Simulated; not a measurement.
# GeF4, PBE: a self-consistent calculation at fixed positions

Program: an electronic-structure code (development build), plane waves with its own PAW datasets. The cell is a known structure type with other elements put in, then strained and with its atoms displaced. It was generated, and needn't be a real material.

## Input

Lengths are in Å, energies in eV and positions fractional. Keys for the starting density, mixing and convergence are left out.

```yaml
crystal:
  lattice:
    - [-0.014198, 3.912929, 0.045651]
    - [4.006235, -0.014198, -0.201951]
    - [2.193731, 1.904672, -3.823658]
  atoms:
    - { symbol: Ge, position: [0.00337, 0.992329, 0.00525] }
    - { symbol: F, position: [0.219827, 0.230287, 0.540924] }
    - { symbol: F, position: [0.753095, 0.75568, 0.485437] }
    - { symbol: F, position: [0.498275, 0.006835, 0.002907] }
    - { symbol: F, position: [0.991585, 0.494965, 0.019449] }
kpoints:
  mp_grid: { grid: [5, 5, 5], shift: [0.0, 0.0, 0.0] }
magnetization:
  spin_polarized: false
scf:
  occupations: { method: fermi_dirac }
  lower_state_search: "off"
hamiltonian:
  pseudopotentials: { kind: paw }
  xc: pbe
basis:
  ecutwfc: 420
```

## Result

- Free energy: -7528.1958 eV per cell, -1505.6392 eV per atom (its zero depends on the PAW datasets)
- Energy extrapolated to zero smearing: -7528.1958 eV per cell
- Valence electrons: 42
- k-points at the start of the run: 63
- Spin: not polarised

Electrons near each atom are the smooth valence density's integral over a sphere (radii in Å: Ge 1.40, F 0.96). The spheres may overlap, only waves up to 11 Å⁻¹ are summed, and the values aren't ionic charges.

| Atom | Electrons |
|---|---|
| Ge 1 | 13.99 |
| F 2 | 6.71 |
| F 3 | 6.68 |
| F 4 | 6.73 |
| F 5 | 6.72 |

Long-wave Fourier components of the smooth valence density, as its integral over the cell times exp(-iG·r), in electrons:

| h k l | d, Å | Re | Im |
|---|---|---|---|
| 0 0 1 | 3.730 | 10.4 | -0.20 |
| 0 1 1 | 3.679 | 11.4 | 0.29 |
| 1 0 0 | 3.498 | 11.3 | 0.14 |
| 1 0 1 | 3.432 | 10.8 | -0.90 |
| 0 1 0 | 3.377 | 10.8 | 0.10 |
| 1 -1 0 | 2.801 | 8.98 | -0.61 |
| 1 1 1 | 2.786 | 8.98 | 0.89 |
| 1 -1 -1 | 2.342 | -10.0 | -2.42 |
| 1 1 2 | 2.294 | -9.90 | 1.06 |
| 0 1 2 | 2.215 | 5.47 | 0.75 |
| 1 1 0 | 2.175 | -9.24 | -1.10 |
| 1 -1 1 | 2.150 | -9.25 | -0.17 |
| 1 0 -1 | 2.121 | 5.15 | 0.28 |
| 1 0 2 | 2.077 | 5.30 | -1.18 |

This state isn't known to be the ground state.
